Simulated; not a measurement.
# YbInAg2, a composed functional: a self-consistent calculation at fixed positions

Program: an electronic-structure code (development build), plane waves with its own PAW datasets. The cell is a known structure type with other elements put in, at an estimated volume. It was generated, and needn't be a real material.

## Input

Lengths are in Å, energies in eV and positions fractional. Keys for the starting density, mixing and convergence are left out.

```yaml
crystal:
  lattice:
    - [0.0, 3.406822, 3.406822]
    - [3.406822, 0.0, 3.406822]
    - [3.406822, 3.406822, 0.0]
  atoms:
    - { symbol: Yb, position: [0.5, 0.5, 0.5] }
    - { symbol: In, position: [0.0, 0.0, 0.0] }
    - { symbol: Ag, position: [0.25, 0.25, 0.25] }
    - { symbol: Ag, position: [0.75, 0.75, 0.75] }
kpoints:
  mp_grid: { grid: [3, 3, 3], shift: [0, 0, 0] }
magnetization:
  spin_polarized: false
scf:
  occupations: { method: fermi_dirac }
hamiltonian:
  pseudopotentials: { kind: paw }
  xc: { preset: r2scan0, exx: 0.343 }
basis:
  ecutwfc: 500
```

## Result

The hybrid ran on the mesh above. Its free energy and density were then corrected to a 5×5×5 mesh, by adding the change that an r2SCAN run showed between the two meshes.

- Free energy: -34617.4592 eV per cell, -8654.3648 eV per atom (its zero depends on the PAW datasets)
- Valence electrons: 75
- k-points at the start of the run: 4
- Spin: not polarised

Electrons near each atom are the smooth valence density's integral over a sphere (radii in Å: Yb 1.40, In 1.40, Ag 1.40). The spheres may overlap, only waves up to 11 Å⁻¹ are summed, and the values aren't ionic charges.

| Atom | Electrons |
|---|---|
| Yb 1 | 22.22 |
| In 2 | 11.53 |
| Ag 3 | 18.20 |
| Ag 4 | 18.20 |

Long-wave Fourier components of the smooth valence density, as its integral over the cell times exp(-iG·r), in electrons:

| h k l | d, Å | Re | Im |
|---|---|---|---|
| 0 0 1 | 3.934 | -9.63 | 0.00 |
| 0 1 0 | 3.934 | -9.63 | 0.00 |
| 1 0 0 | 3.934 | -9.63 | 0.00 |
| 1 1 1 | 3.934 | -9.63 | 0.00 |
| 0 1 1 | 3.407 | -1.43 | 0.00 |
| 1 0 1 | 3.407 | -1.43 | 0.00 |
| 1 1 0 | 3.407 | -1.43 | 0.00 |
| 0 1 -1 | 2.409 | 41.2 | 0.00 |
| 1 0 -1 | 2.409 | 41.2 | 0.00 |
| 1 1 2 | 2.409 | 41.2 | 0.00 |
| 1 2 1 | 2.409 | 41.2 | 0.00 |
| 1 -1 0 | 2.409 | 41.2 | 0.00 |
| 2 1 1 | 2.409 | 41.2 | 0.00 |
| 0 1 2 | 2.054 | -7.49 | 0.00 |

This state isn't known to be the ground state.
